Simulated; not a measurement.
# Pt4Dy2, PBE: a self-consistent calculation at fixed positions

Program: an electronic-structure code (development build), plane waves with its own PAW datasets. The cell is strained, with displaced atoms. It was generated, and needn't be a real material.

## Input

Lengths are in Å, energies in eV and positions fractional. Keys for the starting density, mixing and convergence are left out.

```yaml
crystal:
  lattice:
    - [-0.007296, 3.900811, 3.907176]
    - [3.739134, 0.072563, 3.827317]
    - [3.87574, 3.957559, -0.064043]
  atoms:
    - { symbol: Pt, position: [0.619861, 0.601615, 0.668598] }
    - { symbol: Pt, position: [0.173655, 0.555812, 0.598881] }
    - { symbol: Pt, position: [0.672251, 0.647094, 0.118562] }
    - { symbol: Pt, position: [0.62386, 0.14883, 0.596501] }
    - { symbol: Dy, position: [0.024255, 0.991258, 0.997712] }
    - { symbol: Dy, position: [0.302503, 0.182987, 0.188058] }
kpoints:
  mp_grid: { grid: [4, 4, 4], shift: [0.0, 0.5, 0.0] }
magnetization:
  spin_polarized: false
scf:
  occupations: { method: fermi_dirac }
  lower_state_search: "off"
hamiltonian:
  pseudopotentials: { kind: paw }
  xc: pbe
basis:
  ecutwfc: 420
```

## Result

- Free energy: -71300.2166 eV per cell, -11883.3694 eV per atom (its zero depends on the PAW datasets)
- Energy extrapolated to zero smearing: -71299.4311 eV per cell
- Valence electrons: 112
- k-points at the start of the run: 32
- Spin: not polarised

Electrons near each atom are the smooth valence density's integral over a sphere (radii in Å: Pt 1.40, Dy 1.40). The spheres may overlap, only waves up to 11 Å⁻¹ are summed, and the values aren't ionic charges.

| Atom | Electrons |
|---|---|
| Pt 1 | 17.03 |
| Pt 2 | 17.19 |
| Pt 3 | 17.09 |
| Pt 4 | 17.25 |
| Dy 5 | 17.96 |
| Dy 6 | 18.06 |

Long-wave Fourier components of the smooth valence density, as its integral over the cell times exp(-iG·r), in electrons:

| h k l | d, Å | Re | Im |
|---|---|---|---|
| 0 0 1 | 4.565 | 2.10 | 4.80 |
| 1 0 0 | 4.475 | -10.1 | 2.29 |
| 1 1 1 | 4.464 | -10.1 | -6.54 |
| 0 1 0 | 4.353 | -2.57 | -0.27 |
| 1 1 0 | 3.897 | -3.10 | -1.61 |
| 1 0 1 | 3.891 | 4.35 | -2.88 |
| 0 1 1 | 3.808 | 11.2 | -7.34 |
| 1 0 -1 | 2.776 | 21.7 | -0.66 |
| 1 1 2 | 2.768 | 19.5 | 22.0 |
| 2 1 1 | 2.760 | 20.9 | -6.18 |
| 0 1 -1 | 2.747 | 23.1 | 12.6 |
| 1 -1 0 | 2.677 | 22.2 | -7.86 |
| 1 2 1 | 2.674 | 14.9 | 10.8 |
| 1 1 -1 | 2.374 | 11.4 | -29.9 |

This state isn't known to be the ground state.
